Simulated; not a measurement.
# CaCl6Pd, r2SCAN with spin-orbit coupling: a self-consistent calculation at fixed positions

Program: an electronic-structure code (development build), plane waves with its own PAW datasets. The cell is a known structure type with other elements put in, at an estimated volume. It was generated, and needn't be a real material.

## Input

Lengths are in Å, energies in eV and positions fractional. Keys for the starting density, mixing and convergence are left out.

```yaml
crystal:
  lattice:
    - [3.231239, 5.596668, 0.0]
    - [-3.231239, 5.596668, 0.0]
    - [-3.231239, 1.865552, 6.055716]
  atoms:
    - { symbol: Ca, position: [0.5, 0.0, 0.5] }
    - { symbol: Cl, position: [0.249, 0.846, 0.79] }
    - { symbol: Cl, position: [0.905, 0.459, 0.79] }
    - { symbol: Cl, position: [0.636, 0.115, 0.79] }
    - { symbol: Cl, position: [0.751, 0.154, 0.21] }
    - { symbol: Cl, position: [0.095, 0.541, 0.21] }
    - { symbol: Cl, position: [0.364, 0.885, 0.21] }
    - { symbol: Pd, position: [0.0, 0.0, 0.0], spin: 1, spin_axis: [-0.45428, 0.26228, 0.85137] }
kpoints:
  mp_grid: { grid: [4, 4, 3], shift: [0.0, 0.0, 0.5] }
magnetization:
  noncollinear: true
  spin_orbit: true
scf:
  occupations: { method: fermi_dirac }
hamiltonian:
  pseudopotentials: { kind: paw_fr }
  xc: r2scan
basis:
  ecutwfc: 500
```

## Result

- Free energy: -15308.5405 eV per cell, -1913.5676 eV per atom (its zero depends on the PAW datasets)
- Energy extrapolated to zero smearing: -15308.5390 eV per cell
- Valence electrons: 70
- k-points at the start of the run: 26
- Spin: spinor wavefunctions, with every site's spin moment under 0.01 μB

Electrons near each atom are the smooth valence density's integral over a sphere (radii in Å: Ca 1.40, Cl 1.28, Pd 1.40). The spheres may overlap, only waves up to 11 Å⁻¹ are summed, and the values aren't ionic charges.

| Atom | Electrons |
|---|---|
| Ca 1 | 8.35 |
| Cl 2 | 6.19 |
| Cl 3 | 6.19 |
| Cl 4 | 6.19 |
| Cl 5 | 6.19 |
| Cl 6 | 6.19 |
| Cl 7 | 6.19 |
| Pd 8 | 17.30 |

Long-wave Fourier components of the smooth valence density, as its integral over the cell times exp(-iG·r), in electrons:

| h k l | d, Å | Re | Im |
|---|---|---|---|
| 0 0 1 | 6.056 | 16.5 | 0.00 |
| 1 1 0 | 5.349 | 9.47 | 0.00 |
| 0 1 1 | 5.349 | 9.47 | 0.00 |
| 1 0 0 | 5.349 | 9.47 | 0.00 |
| 0 1 0 | 4.765 | 25.6 | 0.00 |
| 1 0 -1 | 4.765 | 25.6 | 0.00 |
| 1 1 1 | 4.765 | 25.6 | 0.00 |
| 1 1 -1 | 3.527 | 16.5 | 0.00 |
| 0 1 2 | 3.527 | 16.5 | 0.00 |
| 1 0 1 | 3.527 | 16.5 | 0.00 |
| 1 -1 -1 | 3.231 | 7.00 | 0.00 |
| 1 2 1 | 3.231 | 7.00 | 0.00 |
| 2 1 0 | 3.231 | 7.00 | 0.00 |
| 0 1 -1 | 3.047 | 5.81 | 0.00 |

This state isn't known to be the ground state.
